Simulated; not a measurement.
# Sb4Sc4, a composed functional: a self-consistent calculation at fixed positions

Program: an electronic-structure code (development build), plane waves with its own PAW datasets. The cell is strained, with displaced atoms. It was generated, and needn't be a real material.

## Input

Lengths are in Å, energies in eV and positions fractional. Keys for the starting density, mixing and convergence are left out.

```yaml
crystal:
  lattice:
    - [-5.827551, -0.027588, -0.075416]
    - [0.075416, -0.053614, 5.909976]
    - [2.903656, 5.98319, -2.970894]
  atoms:
    - { symbol: Sb, position: [0.745288, 0.754025, 0.509876] }
    - { symbol: Sb, position: [0.248374, 0.241509, 0.463708] }
    - { symbol: Sb, position: [0.965367, 0.468271, 0.969154] }
    - { symbol: Sb, position: [0.492995, 0.995231, 0.990684] }
    - { symbol: Sc, position: [0.019638, 0.027608, 0.993669] }
    - { symbol: Sc, position: [0.480384, 0.469944, 0.997685] }
    - { symbol: Sc, position: [0.762213, 0.253351, 0.521019] }
    - { symbol: Sc, position: [0.247781, 0.782657, 0.507438] }
kpoints:
  mp_grid: { grid: [4, 4, 3], shift: [0.5, 0.0, 0.0] }
magnetization:
  spin_polarized: false
scf:
  occupations: { method: cold, width: 0.0722 }
  lower_state_search: "off"
hamiltonian:
  pseudopotentials: { kind: paw }
  xc: { exchange: { rpw86: 0.87, slater: 0.13 }, correlation: lyp }
basis:
  ecutwfc: 420
```

## Result

- Free energy: -34576.9618 eV per cell, -4322.1202 eV per atom (its zero depends on the PAW datasets)
- Energy extrapolated to zero smearing: -34576.9613 eV per cell
- Valence electrons: 104
- k-points at the start of the run: 24
- Spin: not polarised

Electrons near each atom are the smooth valence density's integral over a sphere (radii in Å: Sb 1.40, Sc 1.40). The spheres may overlap, only waves up to 11 Å⁻¹ are summed, and the values aren't ionic charges.

| Atom | Electrons |
|---|---|
| Sb 1 | 13.37 |
| Sb 2 | 13.37 |
| Sb 3 | 13.43 |
| Sb 4 | 13.38 |
| Sc 5 | 9.62 |
| Sc 6 | 9.48 |
| Sc 7 | 9.57 |
| Sc 8 | 9.50 |

Long-wave Fourier components of the smooth valence density, as the integral over the cell of the density times exp(-iG·r), in electrons:

| h k l | d, Å | Re | Im |
|---|---|---|---|
| 0 0 1 | 5.942 | 0.17 | 3.29 |
| 0 1 -1 | 5.329 | 0.18 | -3.99 |
| 0 1 0 | 5.252 | 2.90 | -5.48 |
| 1 0 -1 | 5.251 | 3.73 | -2.19 |
| 1 0 0 | 5.211 | 0.30 | -0.07 |
| 1 -1 0 | 4.203 | 0.15 | -1.66 |
| 1 1 -1 | 4.096 | -0.60 | -3.17 |
| 1 -1 1 | 3.441 | -11.7 | -4.45 |
| 1 -1 -1 | 3.421 | -11.5 | 5.61 |
| 1 1 -2 | 3.403 | -11.8 | 2.54 |
| 1 1 0 | 3.342 | -11.5 | -7.29 |
| 0 1 -2 | 3.318 | -2.30 | -1.01 |
| 1 0 -2 | 3.291 | -6.40 | -2.22 |
| 0 1 1 | 3.263 | -3.36 | -5.35 |

This state isn't known to be the ground state.
